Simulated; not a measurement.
# AlZnF4, Hartree-Fock: a self-consistent calculation at fixed positions

Program: an electronic-structure code (development build), plane waves with its own PAW datasets. The cell is a known structure type with other elements put in, at an estimated volume. It was generated, and needn't be a real material.

## Input

Lengths are in Å, energies in eV and positions fractional. Keys for the starting density, mixing and convergence are left out.

```yaml
crystal:
  lattice:
    - [4.056161, 0.0, 0.0]
    - [0.0, 2.648447, 0.0]
    - [0.193497, 0.0, 4.26103]
  atoms:
    - { symbol: Al, position: [0.0, 0.0, 0.0] }
    - { symbol: Zn, position: [0.5, 0.5, 0.5] }
    - { symbol: F, position: [0.69, 0.0, 0.33] }
    - { symbol: F, position: [0.31, 0.0, 0.67] }
    - { symbol: F, position: [0.774, 0.5, 0.814] }
    - { symbol: F, position: [0.226, 0.5, 0.186] }
kpoints:
  mp_grid: { grid: [3, 5, 3], shift: [0, 0, 0] }
magnetization:
  spin_polarized: false
scf:
  occupations: { method: fermi_dirac, width: 0.0258 }
hamiltonian:
  pseudopotentials: { kind: paw }
  xc: hf
basis:
  ecutwfc: 420
```

## Result

The hybrid ran on the mesh above. Its free energy and density were then corrected to a 5×7×4 mesh, by adding the change that a PBE run showed between the two meshes.

- Free energy: -6999.1836 eV per cell, -1166.5306 eV per atom (its zero depends on the PAW datasets)
- Valence electrons: 43
- k-points at the start of the run: 15
- Spin: not polarised

Electrons near each atom are the smooth valence density's integral over a sphere (radii in Å: Al 1.40, Zn 1.40, F 0.96). The spheres may overlap, only waves up to 11 Å⁻¹ are summed, and the values aren't ionic charges.

| Atom | Electrons |
|---|---|
| Al 1 | 4.67 |
| Zn 2 | 15.98 |
| F 3 | 7.18 |
| F 4 | 7.18 |
| F 5 | 7.05 |
| F 6 | 7.05 |

Long-wave Fourier components of the smooth valence density, as its integral over the cell times exp(-iG·r), in electrons:

| h k l | d, Å | Re | Im |
|---|---|---|---|
| 0 0 1 | 4.261 | -9.73 | 0.00 |
| 1 0 0 | 4.052 | -11.2 | 0.00 |
| 1 0 1 | 3.005 | 10.6 | 0.00 |
| 1 0 -1 | 2.872 | 12.2 | 0.00 |
| 0 1 0 | 2.648 | -7.71 | 0.00 |
| 0 1 1 | 2.249 | -0.77 | 0.00 |
| 0 1 -1 | 2.249 | -0.77 | 0.00 |
| 1 1 0 | 2.217 | 2.45 | 0.00 |
| 1 -1 0 | 2.217 | 2.45 | 0.00 |
| 0 0 2 | 2.131 | -3.74 | 0.00 |
| 2 0 0 | 2.026 | -7.27 | 0.00 |
| 1 1 1 | 1.987 | 8.29 | 0.00 |
| 1 -1 1 | 1.987 | 8.29 | 0.00 |
| 1 1 -1 | 1.947 | -19.4 | 0.00 |

This state isn't known to be the ground state.
